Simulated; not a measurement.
# P2Ba3O8Ir, a composed functional: a self-consistent calculation at fixed positions

Program: an electronic-structure code (development build), plane waves with its own PAW datasets. The cell is a crystal's, with a point defect. It was generated, and needn't be a real material.

## Input

Lengths are in Å, energies in eV and positions fractional. Keys for the starting density, mixing and convergence are left out.

```yaml
crystal:
  lattice:
    - [5.855271, -0.004941, 0.020514]
    - [-2.931914, 5.085079, -0.011627]
    - [-2.903437, 1.694697, 7.311579]
  atoms:
    - { symbol: P, position: [0.407203, 0.596979, 0.221694] }
    - { symbol: P, position: [0.594408, 0.403837, 0.782231] }
    - { symbol: Ba, position: [0.001032, 0.005664, 0.000381] }
    - { symbol: Ba, position: [0.198715, 0.792245, 0.62114] }
    - { symbol: Ba, position: [0.789215, 0.207099, 0.373073] }
    - { symbol: O, position: [0.336988, 0.667963, 0.000316] }
    - { symbol: O, position: [0.669631, 0.34054, 0.995309] }
    - { symbol: O, position: [0.274589, 0.72019, 0.296958] }
    - { symbol: O, position: [0.280795, 0.259089, 0.29542] }
    - { symbol: O, position: [0.729599, 0.716855, 0.300169] }
    - { symbol: O, position: [0.71158, 0.278148, 0.705258] }
    - { symbol: O, position: [0.257591, 0.27962, 0.700524] }
    - { symbol: O, position: [0.721475, 0.73783, 0.70354] }
    - { symbol: Ir, position: [0.593163, 0.560122, 0.469952] }
kpoints:
  mp_grid: { grid: [4, 4, 3], shift: [0.0, 0.0, 0.0] }
magnetization:
  spin_polarized: false
scf:
  occupations: { method: gaussian, width: 0.011 }
  lower_state_search: "off"
hamiltonian:
  pseudopotentials: { kind: paw }
  xc: { exchange: { slater: 0.3, pbe: 0.7 }, correlation: pbesol }
total_charge: -1
basis:
  ecutwfc: 420
```

## Result

- Free energy: -35492.5897 eV per cell, -2535.1850 eV per atom (its zero depends on the PAW datasets)
- Energy extrapolated to zero smearing: -35492.5897 eV per cell
- Valence electrons: 106
- k-points at the start of the run: 26
- Spin: not polarised

Electrons near each atom are the smooth valence density's integral over a sphere (radii in Å: P 1.39, Ba 1.40, O 0.95, Ir 1.40). The spheres may overlap, only waves up to 11 Å⁻¹ are summed, and the values aren't ionic charges.

| Atom | Electrons |
|---|---|
| P 1 | 9.49 |
| P 2 | 8.54 |
| Ba 3 | 7.37 |
| Ba 4 | 7.42 |
| Ba 5 | 7.43 |
| O 6 | 5.75 |
| O 7 | 5.81 |
| O 8 | 5.78 |
| O 9 | 5.75 |
| O 10 | 6.35 |
| O 11 | 5.84 |
| O 12 | 5.72 |
| O 13 | 5.77 |
| Ir 14 | 18.24 |

Long-wave Fourier components of the smooth valence density, as its integral over the cell times exp(-iG·r), in electrons:

| h k l | d, Å | Re | Im |
|---|---|---|---|
| 0 0 1 | 7.322 | -15.7 | -3.10 |
| 0 1 0 | 4.952 | -18.9 | 5.10 |
| 1 0 0 | 4.946 | -17.5 | 7.81 |
| 1 -1 -1 | 4.940 | -19.3 | 5.58 |
| 1 -1 0 | 4.620 | 17.4 | -3.23 |
| 0 1 1 | 4.612 | 17.1 | -2.97 |
| 1 0 -1 | 4.593 | 13.6 | -9.52 |
| 1 0 1 | 3.736 | 3.94 | -4.29 |
| 0 1 -1 | 3.731 | 3.18 | -6.76 |
| 1 -1 -2 | 3.716 | 3.56 | -6.09 |
| 0 0 2 | 3.661 | -3.06 | 4.99 |
| 1 -1 1 | 3.333 | -1.63 | 0.69 |
| 0 1 2 | 3.323 | -2.09 | 0.08 |
| 1 0 -2 | 3.311 | 3.81 | 9.76 |

This state isn't known to be the ground state.
